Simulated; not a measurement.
# In2Tl2Se4, r2SCAN: a self-consistent calculation at fixed positions

Program: an electronic-structure code (development build), plane waves with its own PAW datasets. The cell is strained, with displaced atoms. It was generated, and needn't be a real material.

## Input

Lengths are in Å, energies in eV and positions fractional. Keys for the starting density, mixing and convergence are left out.

```yaml
crystal:
  lattice:
    - [-3.957329, 3.891627, 3.460549]
    - [3.902254, -3.983585, 3.504046]
    - [4.047785, 4.074041, -3.569]
  atoms:
    - { symbol: In, position: [0.769078, 0.272539, 0.504577] }
    - { symbol: In, position: [0.260981, 0.755264, 0.532638] }
    - { symbol: Tl, position: [0.220629, 0.235158, 0.980686] }
    - { symbol: Tl, position: [0.72483, 0.737041, 0.996699] }
    - { symbol: Se, position: [0.648887, 0.15666, 0.852252] }
    - { symbol: Se, position: [0.176796, 0.375976, 0.499694] }
    - { symbol: Se, position: [0.324816, 0.82281, 0.122904] }
    - { symbol: Se, position: [0.821256, 0.666369, 0.486] }
kpoints:
  mp_grid: { grid: [4, 4, 3], shift: [0.0, 0.0, 0.5] }
magnetization:
  spin_polarized: false
scf:
  occupations: { method: gaussian, width: 0.0145 }
  lower_state_search: "off"
hamiltonian:
  pseudopotentials: { kind: paw }
  xc: r2scan
basis:
  ecutwfc: 500
```

## Result

- Free energy: -56056.9533 eV per cell, -7007.1192 eV per atom (its zero depends on the PAW datasets)
- Energy extrapolated to zero smearing: -56056.9533 eV per cell
- Valence electrons: 116
- k-points at the start of the run: 26
- Spin: not polarised

Electrons near each atom are the smooth valence density's integral over a sphere (radii in Å: In 1.40, Tl 1.40, Se 1.40). The spheres may overlap, only waves up to 11 Å⁻¹ are summed, and the values aren't ionic charges.

| Atom | Electrons |
|---|---|
| In 1 | 11.45 |
| In 2 | 11.74 |
| Tl 3 | 11.15 |
| Tl 4 | 11.17 |
| Se 5 | 15.06 |
| Se 6 | 15.34 |
| Se 7 | 14.93 |
| Se 8 | 15.11 |

Long-wave Fourier components of the smooth valence density, as the integral over the cell of the density times exp(-iG·r), in electrons:

| h k l | d, Å | Re | Im |
|---|---|---|---|
| 0 0 1 | 5.689 | -9.87 | 4.14 |
| 1 -1 0 | 5.563 | -16.4 | 3.09 |
| 0 1 -1 | 5.311 | 8.96 | -2.66 |
| 1 0 -1 | 5.278 | -8.23 | 0.39 |
| 0 1 0 | 5.197 | -4.02 | 3.33 |
| 1 0 0 | 5.173 | -1.59 | -1.15 |
| 1 -1 1 | 3.981 | 7.40 | -3.27 |
| 1 -1 -1 | 3.974 | 8.31 | 2.27 |
| 1 1 -1 | 3.481 | 14.5 | -4.32 |
| 0 1 -2 | 3.233 | -38.3 | 4.21 |
| 1 0 -2 | 3.224 | 34.4 | -2.15 |
| 1 -2 1 | 3.168 | 25.7 | 7.25 |
| 0 1 1 | 3.156 | 36.7 | 2.15 |
| 1 0 1 | 3.152 | -29.1 | -3.99 |

This state isn't known to be the ground state.
